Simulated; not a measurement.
# Cr2O2Br2, a composed functional: a self-consistent calculation at fixed positions

Program: an electronic-structure code (development build), plane waves with its own PAW datasets. The cell matches entry 1534386 of the Crystallography Open Database, at 1.008 times its volume per atom.

## Input

Lengths are in Å, energies in eV and positions fractional. Keys for the starting density, mixing and convergence are left out.

```yaml
crystal:
  lattice:
    - [3.87260572, 0.0, 0.0]
    - [0.0, 3.24003668, 0.0]
    - [0.0, 0.0, 8.38078795]
  atoms:
    - { symbol: Cr, position: [0.25, 0.25, 0.102], spin: 3.0 }
    - { symbol: Cr, position: [0.75, 0.75, 0.898], spin: -3.0 }
    - { symbol: O, position: [0.25, 0.75, 0.965], spin: 0.0 }
    - { symbol: O, position: [0.75, 0.25, 0.035], spin: 0.0 }
    - { symbol: Br, position: [0.25, 0.75, 0.32], spin: 0.0 }
    - { symbol: Br, position: [0.75, 0.25, 0.68], spin: 0.0 }
kpoints:
  mp_grid: { grid: [3, 3, 1], shift: [0, 0, 0] }
magnetization:
  spin_polarized: true
scf:
  occupations: { method: fermi_dirac }
hamiltonian:
  pseudopotentials: { kind: paw }
  xc:
    exchange: pbe
    correlation: pbe
    exx: { coeff: 0.136, omega: 0.235 }
total_charge: -2
basis:
  ecutwfc: 420
```

## Result

The hybrid ran on the mesh above. Its free energy and density were then corrected to a 5×6×2 mesh, by adding the change that a PBE run showed between the two meshes.

- Free energy: -13442.8552 eV per cell, -2240.4759 eV per atom (its zero depends on the PAW datasets)
- Valence electrons: 56
- k-points at the start of the run: 4
- Spin: collinear
- Total spin moment of the cell: about 0.0 μB

Electrons near each atom are the smooth valence density's integral over a sphere (radii in Å: Cr 1.40, O 0.95, Br 1.40). The spheres may overlap, only waves up to 11 Å⁻¹ are summed, and the values aren't ionic charges. The spin moments are the program's own, from other spheres that don't overlap.

| Atom | Electrons | Spin moment, μB |
|---|---|---|
| Cr 1 | 14.14 | 2.92 |
| Cr 2 | 14.14 | -2.92 |
| O 3 | 5.87 | 0.05 |
| O 4 | 5.87 | -0.05 |
| Br 5 | 6.45 | 0.06 |
| Br 6 | 6.45 | -0.06 |

Long-wave Fourier components of the smooth valence density, as its integral over the cell times exp(-iG·r), in electrons:

| h k l | d, Å | Re | Im |
|---|---|---|---|
| 0 0 1 | 8.381 | 27.1 | 0.00 |
| 0 0 2 | 4.190 | 10.1 | 0.00 |
| 1 0 1 | 3.515 | -17.0 | 0.00 |
| 1 0 -1 | 3.515 | 17.0 | 0.00 |
| 0 1 1 | 3.022 | -7.97 | 0.00 |
| 0 1 -1 | 3.022 | 7.97 | 0.00 |
| 1 0 2 | 2.844 | -9.72 | 0.00 |
| 1 0 -2 | 2.844 | 9.72 | 0.00 |
| 0 0 3 | 2.794 | 5.50 | 0.00 |
| 0 1 2 | 2.563 | -22.9 | 0.00 |
| 0 1 -2 | 2.563 | 22.9 | 0.00 |
| 1 1 0 | 2.485 | -4.95 | 0.00 |
| 1 -1 0 | 2.485 | 4.95 | 0.00 |
| 1 1 1 | 2.382 | -6.84 | 0.00 |

This state isn't known to be the ground state.
